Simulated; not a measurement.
# Ba4Cd2Ga4, PBE: a self-consistent calculation at fixed positions

Program: an electronic-structure code (development build), plane waves with its own PAW datasets. The cell is a known structure type with other elements put in, at an estimated volume. It was generated, and needn't be a real material.

## Input

Lengths are in Å, energies in eV and positions fractional. Keys for the starting density, mixing and convergence are left out.

```yaml
crystal:
  lattice:
    - [4.514572, 0.0, 0.0]
    - [2.257286, -8.555242, 0.0]
    - [0.0, 0.0, -7.916476]
  atoms:
    - { symbol: Ba, position: [0.29573, 0.40854, 0.3946] }
    - { symbol: Ba, position: [0.70427, 0.59146, 0.8946] }
    - { symbol: Ba, position: [0.46203, 0.07594, 0.72941] }
    - { symbol: Ba, position: [0.53797, 0.92406, 0.22941] }
    - { symbol: Cd, position: [0.09416, 0.81168, 0.58027] }
    - { symbol: Cd, position: [0.90584, 0.18832, 0.08027] }
    - { symbol: Ga, position: [0.06019, 0.87962, 0.92981] }
    - { symbol: Ga, position: [0.93981, 0.12038, 0.42981] }
    - { symbol: Ga, position: [0.329, 0.342, 0.99993] }
    - { symbol: Ga, position: [0.671, 0.658, 0.49993] }
kpoints:
  mp_grid: { grid: [4, 2, 3], shift: [0.5, 0.5, 0.0] }
magnetization:
  spin_polarized: false
scf:
  occupations: { method: fermi_dirac }
  lower_state_search: "off"
hamiltonian:
  pseudopotentials: { kind: paw }
  xc: pbe
basis:
  ecutwfc: 420
```

## Result

- Free energy: -55440.6042 eV per cell, -5544.0604 eV per atom (its zero depends on the PAW datasets)
- Energy extrapolated to zero smearing: -55440.4220 eV per cell
- Valence electrons: 132
- k-points at the start of the run: 8
- Spin: not polarised

Electrons near each atom are the smooth valence density's integral over a sphere (radii in Å: Ba 1.40, Cd 1.40, Ga 1.40). The spheres may overlap, only waves up to 11 Å⁻¹ are summed, and the values aren't ionic charges.

| Atom | Electrons |
|---|---|
| Ba 1 | 7.42 |
| Ba 2 | 7.42 |
| Ba 3 | 7.46 |
| Ba 4 | 7.46 |
| Cd 5 | 18.84 |
| Cd 6 | 18.84 |
| Ga 7 | 11.91 |
| Ga 8 | 11.91 |
| Ga 9 | 11.97 |
| Ga 10 | 11.97 |

Long-wave Fourier components of the smooth valence density, as its integral over the cell times exp(-iG·r), in electrons:

| h k l | d, Å | Re | Im |
|---|---|---|---|
| 0 1 0 | 8.555 | 19.6 | 0.00 |
| 0 1 1 | 5.811 | -21.0 | -26.9 |
| 0 1 -1 | 5.811 | 21.0 | -26.9 |
| 1 0 0 | 4.365 | 22.6 | 0.00 |
| 1 1 0 | 4.365 | 22.6 | 0.00 |
| 0 2 0 | 4.278 | -19.4 | 0.00 |
| 0 0 2 | 3.958 | 43.3 | -3.18 |
| 1 0 1 | 3.823 | 8.01 | -2.03 |
| 1 0 -1 | 3.823 | -8.01 | -2.03 |
| 1 1 1 | 3.823 | -8.01 | 2.04 |
| 1 1 -1 | 3.823 | 8.01 | 2.04 |
| 0 2 1 | 3.763 | -5.88 | 12.3 |
| 0 2 -1 | 3.763 | 5.88 | 12.3 |
| 0 1 2 | 3.592 | -5.33 | -7.92 |

This state isn't known to be the ground state.
